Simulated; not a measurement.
# MgAlF5, r2SCAN: a self-consistent calculation at fixed positions

Program: an electronic-structure code (development build), plane waves with its own PAW datasets. The cell is a known structure type with other elements put in, at an estimated volume, with no exact symmetry. It was generated, and needn't be a real material.

## Input

Lengths are in Å, energies in eV and positions fractional. Keys for the starting density, mixing and convergence are left out.

```yaml
crystal:
  lattice:
    - [-0.01271204, -0.03773253, 3.53733033]
    - [3.48960811, -3.04583319, 1.78823139]
    - [3.51661226, 3.06279834, -1.81430762]
  atoms:
    - { symbol: Mg, position: [0.033219, 0.990065, 0.026763] }
    - { symbol: Al, position: [0.980183, 0.498714, 0.49903] }
    - { symbol: F, position: [0.97593, 0.757502, 0.734026] }
    - { symbol: F, position: [0.990884, 0.265834, 0.253419] }
    - { symbol: F, position: [0.520125, 0.485453, 0.526652] }
    - { symbol: F, position: [0.727352, 0.790363, 0.201107] }
    - { symbol: F, position: [0.28074, 0.232649, 0.815839] }
kpoints:
  mp_grid: { grid: [6, 4, 4], shift: [0.0, 0.0, 0.0] }
magnetization:
  spin_polarized: false
scf:
  occupations: { method: tetrahedron }
  lower_state_search: "off"
hamiltonian:
  pseudopotentials: { kind: paw }
  xc: r2scan
basis:
  ecutwfc: 500
```

## Result

- Free energy: -6527.2523 eV per cell, -932.4646 eV per atom (its zero depends on the PAW datasets)
- Valence electrons: 48
- k-points at the start of the run: 52
- Spin: not polarised

Electrons near each atom are the smooth valence density's integral over a sphere (radii in Å: Mg 1.40, Al 1.40, F 0.96). The spheres may overlap, only waves up to 11 Å⁻¹ are summed, and the values aren't ionic charges.

| Atom | Electrons |
|---|---|
| Mg 1 | 9.96 |
| Al 2 | 5.75 |
| F 3 | 6.87 |
| F 4 | 6.90 |
| F 5 | 6.89 |
| F 6 | 6.83 |
| F 7 | 6.83 |

Long-wave Fourier components of the smooth valence density, as its integral over the cell times exp(-iG·r), in electrons:

| h k l | d, Å | Re | Im |
|---|---|---|---|
| 0 0 1 | 4.598 | 4.25 | -0.50 |
| 0 1 0 | 4.577 | 2.52 | -0.26 |
| 0 1 1 | 3.503 | 13.6 | -2.29 |
| 1 0 -1 | 3.166 | 1.02 | -0.46 |
| 1 1 0 | 3.148 | 0.13 | -0.23 |
| 1 1 -1 | 3.085 | 9.14 | -0.43 |
| 0 1 -1 | 3.035 | 14.3 | 1.97 |
| 1 0 0 | 3.028 | 11.1 | 0.50 |
| 1 0 -2 | 2.325 | -12.5 | -0.77 |
| 1 2 0 | 2.305 | -9.35 | -0.07 |
| 0 0 2 | 2.299 | -5.76 | -3.57 |
| 1 -1 -1 | 2.295 | -7.40 | -1.66 |
| 0 2 0 | 2.288 | -6.85 | 4.21 |
| 1 1 1 | 2.286 | -10.7 | -1.18 |

This state isn't known to be the ground state.
